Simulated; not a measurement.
# P2Sr2Ag2, PBE: a self-consistent calculation at fixed positions

Program: an electronic-structure code (development build), plane waves with its own PAW datasets. The cell is strained, with displaced atoms. It was generated, and needn't be a real material.

## Input

Lengths are in Å, energies in eV and positions fractional. Keys for the starting density, mixing and convergence are left out.

```yaml
crystal:
  lattice:
    - [4.312194, 0.106291, 0.008818]
    - [-2.064046, 3.675575, -0.024028]
    - [0.016461, -0.042286, 8.449349]
  atoms:
    - { symbol: P, position: [0.304238, 0.647705, 0.26034] }
    - { symbol: P, position: [0.612, 0.352532, 0.752362] }
    - { symbol: Sr, position: [0.00501, 0.978876, 0.012535] }
    - { symbol: Sr, position: [0.965924, 0.950413, 0.500888] }
    - { symbol: Ag, position: [0.371302, 0.680254, 0.760311] }
    - { symbol: Ag, position: [0.651843, 0.350937, 0.195222] }
kpoints:
  mp_grid: { grid: [5, 5, 2], shift: [0.0, 0.5, 0.0] }
magnetization:
  spin_polarized: false
scf:
  occupations: { method: fermi_dirac }
  lower_state_search: "off"
hamiltonian:
  pseudopotentials: { kind: paw }
  xc: pbe
basis:
  ecutwfc: 420
```

## Result

- Free energy: -23784.0563 eV per cell, -3964.0094 eV per atom (its zero depends on the PAW datasets)
- Energy extrapolated to zero smearing: -23784.0509 eV per cell
- Valence electrons: 68
- k-points at the start of the run: 26
- Spin: not polarised

Electrons near each atom are the smooth valence density's integral over a sphere (radii in Å: P 1.39, Sr 1.40, Ag 1.40). The spheres may overlap, only waves up to 11 Å⁻¹ are summed, and the values aren't ionic charges.

| Atom | Electrons |
|---|---|
| P 1 | 4.58 |
| P 2 | 4.93 |
| Sr 3 | 8.14 |
| Sr 4 | 8.03 |
| Ag 5 | 18.45 |
| Ag 6 | 18.27 |

Long-wave Fourier components of the smooth valence density, as the integral over the cell of the density times exp(-iG·r), in electrons:

| h k l | d, Å | Re | Im |
|---|---|---|---|
| 0 0 1 | 8.449 | 6.98 | 0.38 |
| 0 0 2 | 4.224 | -20.4 | -8.34 |
| 1 0 0 | 3.812 | -9.87 | 1.59 |
| 0 1 0 | 3.725 | -6.65 | 3.99 |
| 1 -1 0 | 3.652 | 0.06 | -2.19 |
| 1 0 -1 | 3.477 | -19.9 | 5.49 |
| 1 0 1 | 3.473 | 13.6 | -1.38 |
| 0 1 -1 | 3.422 | 16.2 | -5.49 |
| 0 1 1 | 3.396 | -21.8 | -2.57 |
| 1 -1 1 | 3.363 | -22.4 | -4.17 |
| 1 -1 -1 | 3.342 | 18.9 | -3.94 |
| 1 0 -2 | 2.832 | 16.2 | -0.26 |
| 1 0 2 | 2.828 | 31.3 | 4.78 |
| 0 0 3 | 2.816 | -12.5 | -6.60 |

This state isn't known to be the ground state.
